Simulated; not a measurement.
# Zn26Fe2, r2SCAN: a self-consistent calculation at fixed positions

Program: an electronic-structure code (development build), plane waves with its own PAW datasets. The cell is a slab in vacuum. It was generated, and needn't be a real material.

## Input

Lengths are in Å, energies in eV and positions fractional. Keys for the starting density, mixing and convergence are left out.

```yaml
crystal:
  lattice:
    - [5.006915, 0.0, 0.0]
    - [1.323995, 6.417965, 0.0]
    - [0.0, 0.0, 21.818524]
  atoms:
    - { symbol: Zn, position: [0.92309, 0.843636, 0.139129] }
    - { symbol: Zn, position: [0.778539, 0.496851, 0.416428] }
    - { symbol: Fe, position: [0.439435, 0.828913, 0.143989], spin: 4.0 }
    - { symbol: Fe, position: [0.296626, 0.476728, 0.413457], spin: 4.0 }
    - { symbol: Zn, position: [0.925022, 0.353507, 0.032992] }
    - { symbol: Zn, position: [0.800674, 0.02414, 0.306061] }
    - { symbol: Zn, position: [0.933531, 0.309277, 0.246669] }
    - { symbol: Zn, position: [0.826606, 0.965445, 0.52695] }
    - { symbol: Zn, position: [0.276842, 0.528921, 0.19774] }
    - { symbol: Zn, position: [0.153173, 0.193835, 0.47317] }
    - { symbol: Zn, position: [0.591923, 0.102943, 0.080673] }
    - { symbol: Zn, position: [0.4798, 0.775196, 0.353255] }
    - { symbol: Zn, position: [0.182269, 0.924796, 0.241527] }
    - { symbol: Zn, position: [0.06393, 0.576932, 0.523342] }
    - { symbol: Zn, position: [0.577842, 0.138534, 0.203709] }
    - { symbol: Zn, position: [0.456082, 0.783322, 0.476966] }
    - { symbol: Zn, position: [0.663001, 0.748475, 0.037832] }
    - { symbol: Zn, position: [0.523639, 0.405827, 0.312274] }
    - { symbol: Zn, position: [0.274513, 0.537929, 0.080456] }
    - { symbol: Zn, position: [0.146098, 0.184657, 0.352295] }
    - { symbol: Zn, position: [0.697159, 0.71972, 0.238504] }
    - { symbol: Zn, position: [0.561796, 0.383446, 0.510997] }
    - { symbol: Zn, position: [0.120224, 0.174714, 0.143022] }
    - { symbol: Zn, position: [0.004781, 0.84433, 0.417819] }
    - { symbol: Zn, position: [0.178041, 0.941829, 0.042086] }
    - { symbol: Zn, position: [0.046707, 0.601776, 0.321238] }
    - { symbol: Zn, position: [0.751397, 0.4623, 0.134135] }
    - { symbol: Zn, position: [0.593133, 0.126473, 0.415947] }
kpoints:
  mp_grid: { grid: [4, 3, 1], shift: [0.5, 0.0, 0.0] }
magnetization:
  spin_polarized: true
scf:
  occupations: { method: gaussian, width: 0.0102 }
hamiltonian:
  pseudopotentials: { kind: paw }
  xc: r2scan
basis:
  ecutwfc: 500
```

## Result

- Free energy: -95433.9999 eV per cell, -3408.3571 eV per atom (its zero depends on the PAW datasets)
- Energy extrapolated to zero smearing: -95433.9999 eV per cell
- Valence electrons: 344
- k-points at the start of the run: 6
- Spin: collinear

Electrons near each atom are the smooth valence density's integral over a sphere (radii in Å: Zn 1.40, Fe 1.40). The spheres may overlap, only waves up to 11 Å⁻¹ are summed, and the values aren't ionic charges. The spin moments are the program's own, from other spheres that don't overlap.

| Atom | Electrons | Spin moment, μB |
|---|---|---|
| Zn 1 | 11.66 | -0.04 |
| Zn 2 | 11.61 | -0.04 |
| Fe 3 | 16.00 | 2.07 |
| Fe 4 | 16.00 | 2.04 |
| Zn 5 | 11.17 | -0.01 |
| Zn 6 | 11.63 | 0.00 |
| Zn 7 | 11.61 | -0.01 |
| Zn 8 | 11.11 | -0.01 |
| Zn 9 | 11.36 | -0.02 |
| Zn 10 | 11.35 | -0.02 |
| Zn 11 | 11.39 | -0.02 |
| Zn 12 | 11.38 | -0.02 |
| Zn 13 | 11.50 | -0.02 |
| Zn 14 | 11.14 | 0.00 |
| Zn 15 | 11.42 | -0.02 |
| Zn 16 | 11.31 | -0.02 |
| Zn 17 | 11.27 | 0.00 |
| Zn 18 | 11.49 | -0.03 |
| Zn 19 | 11.32 | -0.02 |
| Zn 20 | 11.41 | -0.02 |
| Zn 21 | 11.48 | -0.03 |
| Zn 22 | 11.29 | -0.01 |
| Zn 23 | 11.59 | -0.02 |
| Zn 24 | 11.46 | -0.02 |
| Zn 25 | 11.27 | -0.01 |
| Zn 26 | 11.54 | -0.02 |
| Zn 27 | 11.47 | -0.02 |
| Zn 28 | 11.52 | -0.02 |

Long-wave Fourier components of the smooth valence density, as its integral over the cell times exp(-iG·r), in electrons:

| h k l | d, Å | Re | Im |
|---|---|---|---|
| 0 0 1 | 21.819 | -34.2 | -195 |
| 0 0 2 | 10.909 | 29.6 | -12.4 |
| 0 0 3 | 7.273 | -36.8 | -62.4 |
| 0 1 0 | 6.418 | -4.78 | 10.1 |
| 0 1 1 | 6.157 | 20.3 | 6.95 |
| 0 1 -1 | 6.157 | 11.1 | 7.84 |
| 0 1 2 | 5.532 | 3.14 | -11.9 |
| 0 1 -2 | 5.532 | -16.5 | 16.4 |
| 0 0 4 | 5.455 | 6.40 | -7.35 |
| 1 0 0 | 4.904 | 0.48 | 0.42 |
| 0 1 3 | 4.812 | -1.07 | 1.23 |
| 0 1 -3 | 4.812 | -6.51 | -8.02 |
| 1 0 1 | 4.784 | -2.65 | 7.61 |
| 1 0 -1 | 4.784 | 1.58 | 0.72 |

This state isn't known to be the ground state.
